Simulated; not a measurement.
# W, r2SCAN: a self-consistent calculation at fixed positions

Program: an electronic-structure code (development build), plane waves with its own PAW datasets. The cell matches entry 9006516 of the Crystallography Open Database, at 0.967 times its volume per atom.

## Input

Lengths are in Å, energies in eV and positions fractional. Keys for the starting density, mixing and convergence are left out.

```yaml
crystal:
  lattice:
    - [-1.5872563, 1.5872563, 1.5872563]
    - [1.5872563, -1.5872563, 1.5872563]
    - [1.5872563, 1.5872563, -1.5872563]
  atoms:
    - { symbol: W, position: [0.0, 0.0, 0.0] }
kpoints:
  mp_grid: { grid: [8, 8, 8], shift: [0.0, 0.0, 0.0] }
magnetization:
  spin_polarized: false
scf:
  occupations: { method: fermi_dirac }
  lower_state_search: "off"
hamiltonian:
  pseudopotentials: { kind: paw }
  xc: r2scan
basis:
  ecutwfc: 500
```

## Result

- Free energy: -10397.3051 eV per cell, -10397.3051 eV per atom (its zero depends on the PAW datasets)
- Energy extrapolated to zero smearing: -10397.3024 eV per cell
- Valence electrons: 14
- k-points at the start of the run: 29
- Spin: not polarised

Electrons near each atom are the smooth valence density's integral over a sphere (radii in Å: W 1.40). The spheres may overlap, only waves up to 11 Å⁻¹ are summed, and the values aren't ionic charges.

| Atom | Electrons |
|---|---|
| W 1 | 12.64 |

Long-wave Fourier components of the smooth valence density, as its integral over the cell times exp(-iG·r), in electrons:

| h k l | d, Å | Re | Im |
|---|---|---|---|
| 0 0 1 | 2.245 | 4.81 | 0.00 |
| 0 1 0 | 2.245 | 4.81 | 0.00 |
| 0 1 -1 | 2.245 | 4.81 | 0.00 |
| 1 0 0 | 2.245 | 4.81 | 0.00 |
| 1 0 -1 | 2.245 | 4.81 | 0.00 |
| 1 -1 0 | 2.245 | 4.81 | 0.00 |
| 1 1 -1 | 1.587 | 2.14 | 0.00 |
| 1 -1 1 | 1.587 | 2.14 | 0.00 |
| 1 -1 -1 | 1.587 | 2.14 | 0.00 |
| 0 1 1 | 1.296 | 1.03 | 0.00 |
| 0 1 -2 | 1.296 | 1.03 | 0.00 |
| 0 2 -1 | 1.296 | 1.03 | 0.00 |
| 1 0 1 | 1.296 | 1.03 | 0.00 |
| 1 0 -2 | 1.296 | 1.03 | 0.00 |

This state isn't known to be the ground state.
